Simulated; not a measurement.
# Li2H10I2La2B2, PBE: a self-consistent calculation at fixed positions

Program: an electronic-structure code (development build), plane waves with its own PAW datasets. The cell is a stack of two films. It was generated, and needn't be a real material.

## Input

Lengths are in Å, energies in eV and positions fractional. Keys for the starting density, mixing and convergence are left out.

```yaml
crystal:
  lattice:
    - [7.332827, -0.028386, 0.037653]
    - [0.01743, -4.544222, -0.031553]
    - [0.045588, 0.062216, 8.895132]
  atoms:
    - { symbol: Li, position: [0.404647, 0.404778, 0.307381] }
    - { symbol: Li, position: [0.033238, 0.915698, 0.099302] }
    - { symbol: H, position: [0.221967, 0.915881, 0.307961] }
    - { symbol: H, position: [0.222508, 0.42197, 0.102085] }
    - { symbol: I, position: [0.902764, 0.410566, 0.305571] }
    - { symbol: I, position: [0.53385, 0.918762, 0.10187] }
    - { symbol: La, position: [0.361838, 0.474067, 0.63365] }
    - { symbol: La, position: [0.859626, 0.991595, 0.8113] }
    - { symbol: B, position: [0.928064, 0.490904, 0.629769] }
    - { symbol: B, position: [0.427754, 0.968407, 0.81269] }
    - { symbol: H, position: [0.768553, 0.488513, 0.631423] }
    - { symbol: H, position: [0.271936, 0.975087, 0.813173] }
    - { symbol: H, position: [0.984965, 0.27452, 0.566538] }
    - { symbol: H, position: [0.473451, 0.780301, 0.875765] }
    - { symbol: H, position: [0.976104, 0.476635, 0.770527] }
    - { symbol: H, position: [0.488671, 0.178048, 0.879701] }
    - { symbol: H, position: [0.979981, 0.668209, 0.565836] }
    - { symbol: H, position: [0.481075, 0.970167, 0.675126] }
kpoints:
  mp_grid: { grid: [3, 4, 2], shift: [0.0, 0.0, 0.0] }
magnetization:
  spin_polarized: false
scf:
  occupations: { method: fermi_dirac }
  lower_state_search: "off"
hamiltonian:
  pseudopotentials: { kind: paw }
  xc: pbe
basis:
  ecutwfc: 420
```

## Result

- Free energy: -28403.8473 eV per cell, -1577.9915 eV per atom (its zero depends on the PAW datasets)
- Energy extrapolated to zero smearing: -28403.7034 eV per cell
- Valence electrons: 78
- k-points at the start of the run: 14
- Spin: not polarised

Electrons near each atom are the smooth valence density's integral over a sphere (radii in Å: Li 1.40, H 0.66, I 1.40, La 1.40, B 1.15). The spheres may overlap, only waves up to 11 Å⁻¹ are summed, and the values aren't ionic charges.

| Atom | Electrons |
|---|---|
| Li 1 | 2.38 |
| Li 2 | 2.39 |
| H 3 | 0.52 |
| H 4 | 0.53 |
| I 5 | 15.07 |
| I 6 | 15.11 |
| La 7 | 8.17 |
| La 8 | 8.19 |
| B 9 | 3.82 |
| B 10 | 3.86 |
| H 11 | 0.79 |
| H 12 | 0.81 |
| H 13 | 0.77 |
| H 14 | 0.88 |
| H 15 | 0.75 |
| H 16 | 0.77 |
| H 17 | 0.88 |
| H 18 | 0.76 |

Long-wave Fourier components of the smooth valence density, as its integral over the cell times exp(-iG·r), in electrons:

| h k l | d, Å | Re | Im |
|---|---|---|---|
| 0 0 1 | 8.894 | 4.49 | -4.47 |
| 1 0 0 | 7.332 | -1.76 | 8.23 |
| 1 0 1 | 5.687 | -6.47 | 0.46 |
| 1 0 -1 | 5.629 | -18.3 | 5.57 |
| 0 1 0 | 4.544 | 0.49 | -0.99 |
| 0 0 2 | 4.447 | -15.6 | -7.88 |
| 0 1 -1 | 4.069 | 25.9 | 3.60 |
| 0 1 1 | 4.024 | 19.9 | 14.4 |
| 1 1 0 | 3.876 | -13.3 | -7.27 |
| 1 -1 0 | 3.849 | -16.5 | 11.3 |
| 1 0 2 | 3.820 | -15.5 | 10.7 |
| 1 0 -2 | 3.785 | -3.36 | -20.7 |
| 2 0 0 | 3.666 | 19.0 | 21.6 |
| 1 1 -1 | 3.562 | 7.44 | -8.47 |

This state isn't known to be the ground state.
